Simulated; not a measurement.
# FeLiO2, a composed functional: a self-consistent calculation at fixed positions

Program: an electronic-structure code (development build), plane waves with its own PAW datasets. The cell is a known structure type with other elements put in, at an estimated volume. It was generated, and needn't be a real material.

## Input

Lengths are in Å, energies in eV and positions fractional. Keys for the starting density, mixing and convergence are left out.

```yaml
crystal:
  lattice:
    - [2.960282, 0.0, 0.0]
    - [-1.480141, 2.563682, 0.0]
    - [-1.480141, 0.854561, 4.672412]
  atoms:
    - { symbol: Fe, position: [0.0, 0.0, 0.0], spin: 4.0 }
    - { symbol: Li, position: [0.5, 0.5, 0.5] }
    - { symbol: O, position: [0.25, 0.75, 0.75] }
    - { symbol: O, position: [0.75, 0.25, 0.25] }
kpoints:
  mp_grid: { grid: [7, 7, 4], shift: [0, 0, 0] }
magnetization:
  spin_polarized: true
scf:
  occupations: { method: fermi_dirac }
hamiltonian:
  pseudopotentials: { kind: paw }
  xc:
    exchange: pbe
    correlation: pbe
    exx: { coeff: 0.428, omega: 0.11 }
basis:
  ecutwfc: 420
```

## Result

- Free energy: -5820.7540 eV per cell, -1455.1885 eV per atom (its zero depends on the PAW datasets)
- Energy extrapolated to zero smearing: -5820.7540 eV per cell
- Valence electrons: 31
- k-points at the start of the run: 60
- Spin: collinear
- Total spin moment of the cell: about 5.0 μB

Electrons near each atom are the smooth valence density's integral over a sphere (radii in Å: Fe 1.40, Li 1.40, O 0.95). The spheres may overlap, only waves up to 11 Å⁻¹ are summed, and the values aren't ionic charges. The spin moments are the program's own, from other spheres that don't overlap.

| Atom | Electrons | Spin moment, μB |
|---|---|---|
| Fe 1 | 15.53 | 4.19 |
| Li 2 | 3.61 | 0.00 |
| O 3 | 5.78 | 0.30 |
| O 4 | 5.78 | 0.30 |

Long-wave Fourier components of the smooth valence density, as its integral over the cell times exp(-iG·r), in electrons:

| h k l | d, Å | Re | Im |
|---|---|---|---|
| 0 0 1 | 4.672 | 11.0 | 0.00 |
| 0 1 0 | 2.522 | 8.25 | 0.00 |
| 1 0 0 | 2.522 | 8.25 | 0.00 |
| 1 -1 -1 | 2.522 | 8.25 | 0.00 |
| 1 0 -1 | 2.408 | 3.70 | 0.00 |
| 0 1 1 | 2.408 | 3.70 | 0.00 |
| 1 -1 0 | 2.408 | 3.70 | 0.00 |
| 0 0 2 | 2.336 | 3.76 | 0.00 |
| 0 1 -1 | 2.069 | 16.5 | 0.00 |
| 1 0 1 | 2.069 | 16.5 | 0.00 |
| 1 -1 -2 | 2.069 | 16.5 | 0.00 |
| 1 0 -2 | 1.892 | 6.42 | 0.00 |
| 0 1 2 | 1.892 | 6.42 | 0.00 |
| 1 -1 1 | 1.892 | 6.42 | 0.00 |

This state isn't known to be the ground state.
